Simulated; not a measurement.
# ZnS5, B3LYP: a self-consistent calculation at fixed positions

Program: an electronic-structure code (development build), plane waves with its own PAW datasets. The system is an isolated atom, molecule or cluster in a periodic box.

## Input

Lengths are in Å, energies in eV and positions fractional. Keys for the starting density, mixing and convergence are left out.

```yaml
crystal:
  lattice:
    - [11.025941, 0.0, 0.0]
    - [0.0, 10.857411, 0.0]
    - [0.0, 0.0, 11.387707]
  atoms:
    - { symbol: Zn, position: [0.504771289, 0.548831486, 0.491637512] }
    - { symbol: S, position: [0.647007322, 0.641528138, 0.471942178] }
    - { symbol: S, position: [0.352992678, 0.627206172, 0.58433503] }
    - { symbol: S, position: [0.480957102, 0.358471862, 0.467385919] }
    - { symbol: S, position: [0.564811156, 0.505565063, 0.658221237] }
    - { symbol: S, position: [0.427053753, 0.566724033, 0.341778763] }
kpoints:
  mp_grid: { grid: [1, 1, 1], shift: [0, 0, 0] }
magnetization:
  spin_polarized: false
scf:
  occupations: { method: gaussian, width: 0.1404 }
hamiltonian:
  pseudopotentials: { kind: paw }
  xc: b3lyp
basis:
  ecutwfc: 420
```

## Result

- Free energy: -7850.4407 eV per cell, -1308.4068 eV per atom (its zero depends on the PAW datasets)
- Valence electrons: 42
- k-points at the start of the run: 1
- Spin: not polarised

Electrons near each atom are the smooth valence density's integral over a sphere (radii in Å: Zn 1.40, S 1.32). The spheres may overlap, only waves up to 11 Å⁻¹ are summed, and the values aren't ionic charges.

| Atom | Electrons |
|---|---|
| Zn 1 | 13.42 |
| S 2 | 5.33 |
| S 3 | 5.01 |
| S 4 | 5.06 |
| S 5 | 5.06 |
| S 6 | 5.26 |

Long-wave Fourier components of the smooth valence density, as its integral over the cell times exp(-iG·r), in electrons:

| h k l | d, Å | Re | Im |
|---|---|---|---|
| 0 0 1 | 11.388 | -33.8 | 0.09 |
| 1 0 0 | 11.026 | -34.0 | -0.64 |
| 0 1 0 | 10.857 | -32.7 | 9.96 |
| 1 0 1 | 7.921 | 26.6 | 0.48 |
| 1 0 -1 | 7.921 | 28.3 | -0.62 |
| 0 1 1 | 7.858 | 25.5 | -8.25 |
| 0 1 -1 | 7.858 | 26.3 | -7.60 |
| 1 1 0 | 7.736 | 27.1 | -5.71 |
| 1 -1 0 | 7.736 | 27.2 | 6.60 |
| 1 1 1 | 6.399 | -19.4 | 5.84 |
| 1 1 -1 | 6.399 | -22.4 | 3.63 |
| 1 -1 1 | 6.399 | -21.0 | -6.16 |
| 1 -1 -1 | 6.399 | -23.8 | -3.43 |
| 0 0 2 | 5.694 | 17.9 | 0.50 |

This state isn't known to be the ground state.
